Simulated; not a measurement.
# Cu4Sr2O6, PBE +U: a self-consistent calculation at fixed positions

Program: an electronic-structure code (development build), plane waves with its own PAW datasets. The cell matches entry 4124614 of the Crystallography Open Database, at 1.008 times its volume per atom.

## Input

Lengths are in Å, energies in eV and positions fractional. Keys for the starting density, mixing and convergence are left out.

```yaml
crystal:
  lattice:
    - [3.89309754, 0.0, 0.0]
    - [0.0, 10.64699468, 0.0]
    - [0.0, 0.0, 3.28737314]
  atoms:
    - { symbol: Cu, position: [0.75, 0.0711, 0.2456], spin: 1.0 }
    - { symbol: Cu, position: [0.75, 0.4289, 0.2456], spin: -1.0 }
    - { symbol: Cu, position: [0.25, 0.9289, 0.7544], spin: 1.0 }
    - { symbol: Cu, position: [0.25, 0.5711, 0.7544], spin: -1.0 }
    - { symbol: Sr, position: [0.25, 0.25, 0.753] }
    - { symbol: Sr, position: [0.75, 0.75, 0.247] }
    - { symbol: O, position: [0.25, 0.0698, 0.24] }
    - { symbol: O, position: [0.25, 0.4302, 0.24] }
    - { symbol: O, position: [0.75, 0.9302, 0.76] }
    - { symbol: O, position: [0.75, 0.5698, 0.76] }
    - { symbol: O, position: [0.75, 0.25, 0.5095] }
    - { symbol: O, position: [0.25, 0.75, 0.4905] }
kpoints:
  mp_grid: { grid: [5, 2, 6], shift: [0.5, 0.5, 0.5] }
magnetization:
  spin_polarized: true
scf:
  occupations: { method: fermi_dirac }
hamiltonian:
  pseudopotentials: { kind: paw }
  xc: pbe
  hubbard: { projectors: atomic, sites: [{ species: Cu, l: d, u_eff: 1.71 }] }
basis:
  ecutwfc: 420
```

## Result

- Free energy: -36989.8100 eV per cell, -3082.4842 eV per atom (its zero depends on the PAW datasets)
- Energy extrapolated to zero smearing: -36989.7374 eV per cell
- Valence electrons: 132
- k-points at the start of the run: 18
- Spin: collinear, with every site's spin moment under 0.01 μB

Electrons near each atom are the smooth valence density's integral over a sphere (radii in Å: Cu 1.40, Sr 1.40, O 0.95). The spheres may overlap, only waves up to 11 Å⁻¹ are summed, and the values aren't ionic charges.

| Atom | Electrons |
|---|---|
| Cu 1 | 18.83 |
| Cu 2 | 18.83 |
| Cu 3 | 18.83 |
| Cu 4 | 18.83 |
| Sr 5 | 8.58 |
| Sr 6 | 8.58 |
| O 7 | 5.66 |
| O 8 | 5.66 |
| O 9 | 5.66 |
| O 10 | 5.66 |
| O 11 | 5.72 |
| O 12 | 5.72 |

Long-wave Fourier components of the smooth valence density, as its integral over the cell times exp(-iG·r), in electrons:

| h k l | d, Å | Re | Im |
|---|---|---|---|
| 0 2 0 | 5.324 | 30.9 | 0.00 |
| 1 1 0 | 3.656 | 17.0 | 0.00 |
| 1 -1 0 | 3.656 | -17.0 | 0.00 |
| 0 0 1 | 3.287 | -6.44 | 0.00 |
| 0 1 1 | 3.141 | -22.8 | 0.00 |
| 0 1 -1 | 3.141 | 22.8 | 0.00 |
| 0 2 1 | 2.797 | 10.0 | 0.00 |
| 0 2 -1 | 2.797 | 10.0 | 0.00 |
| 0 4 0 | 2.662 | 1.66 | 0.00 |
| 1 3 0 | 2.623 | 36.9 | 0.00 |
| 1 -3 0 | 2.623 | -36.9 | 0.00 |
| 1 0 1 | 2.512 | 44.3 | 0.00 |
| 1 0 -1 | 2.512 | -44.3 | 0.00 |
| 1 1 1 | 2.445 | -7.57 | 0.00 |

This state isn't known to be the ground state.
